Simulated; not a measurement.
# Tb2Pd6IrMn3N, r2SCAN: a self-consistent calculation at fixed positions

Program: an electronic-structure code (development build), plane waves with its own PAW datasets. The cell is a stack of two films. It was generated, and needn't be a real material.

## Input

Lengths are in Å, energies in eV and positions fractional. Keys for the starting density, mixing and convergence are left out.

```yaml
crystal:
  lattice:
    - [3.982762, 0.0126, -0.008143]
    - [0.0126, 3.926735, -0.057769]
    - [-0.025678, -0.182167, 12.91994]
  atoms:
    - { symbol: Tb, position: [0.457626, 0.322821, 0.262956] }
    - { symbol: Tb, position: [0.411696, 0.376488, 0.592795] }
    - { symbol: Pd, position: [0.374468, 0.816661, 0.076842] }
    - { symbol: Pd, position: [0.413733, 0.828442, 0.425619] }
    - { symbol: Pd, position: [0.881453, 0.391728, 0.063585] }
    - { symbol: Pd, position: [0.912763, 0.351686, 0.429145] }
    - { symbol: Pd, position: [0.896892, 0.832819, 0.246949] }
    - { symbol: Pd, position: [0.923851, 0.84869, 0.580711] }
    - { symbol: Ir, position: [0.368861, 0.153021, 0.790638] }
    - { symbol: Mn, position: [0.899251, 0.086455, 0.928018] }
    - { symbol: Mn, position: [0.908756, 0.627463, 0.770382] }
    - { symbol: Mn, position: [0.381555, 0.624525, 0.919642] }
    - { symbol: "N", position: [0.891676, 0.650719, 0.916759] }
kpoints:
  mp_grid: { grid: [5, 5, 2], shift: [0.0, 0.5, 0.0] }
magnetization:
  spin_polarized: false
scf:
  occupations: { method: cold, width: 0.2061 }
hamiltonian:
  pseudopotentials: { kind: paw }
  xc: r2scan
basis:
  ecutwfc: 500
```

## Result

- Free energy: -85861.6239 eV per cell, -6604.7403 eV per atom (its zero depends on the PAW datasets)
- Energy extrapolated to zero smearing: -85861.6156 eV per cell
- Valence electrons: 213
- k-points at the start of the run: 26
- Spin: not polarised

Electrons near each atom are the smooth valence density's integral over a sphere (radii in Å: Tb 1.40, Pd 1.40, Ir 1.40, Mn 1.40, N 1.02). The spheres may overlap, only waves up to 11 Å⁻¹ are summed, and the values aren't ionic charges.

| Atom | Electrons |
|---|---|
| Tb 1 | 16.97 |
| Tb 2 | 17.03 |
| Pd 3 | 17.54 |
| Pd 4 | 17.43 |
| Pd 5 | 17.65 |
| Pd 6 | 17.44 |
| Pd 7 | 17.40 |
| Pd 8 | 17.47 |
| Ir 9 | 15.96 |
| Mn 10 | 15.69 |
| Mn 11 | 14.70 |
| Mn 12 | 15.35 |
| N 13 | 5.22 |

Long-wave Fourier components of the smooth valence density, as its integral over the cell times exp(-iG·r), in electrons:

| h k l | d, Å | Re | Im |
|---|---|---|---|
| 0 0 1 | 12.916 | 4.64 | -1.22 |
| 0 0 2 | 6.458 | 14.6 | 10.8 |
| 0 0 3 | 4.305 | -4.60 | 8.55 |
| 1 0 0 | 3.983 | 4.18 | 2.30 |
| 0 1 0 | 3.925 | -9.56 | 10.2 |
| 1 0 -1 | 3.810 | -2.83 | -5.16 |
| 1 0 1 | 3.802 | 10.1 | 6.46 |
| 0 1 -1 | 3.786 | -1.92 | 7.11 |
| 0 1 1 | 3.726 | 0.05 | 2.39 |
| 0 1 -2 | 3.398 | -6.43 | 2.90 |
| 1 0 -2 | 3.396 | 5.21 | 0.17 |
| 1 0 2 | 3.384 | 5.75 | -0.88 |
| 0 1 2 | 3.312 | 0.42 | 8.31 |
| 0 0 4 | 3.229 | 5.02 | -13.9 |

This state isn't known to be the ground state.
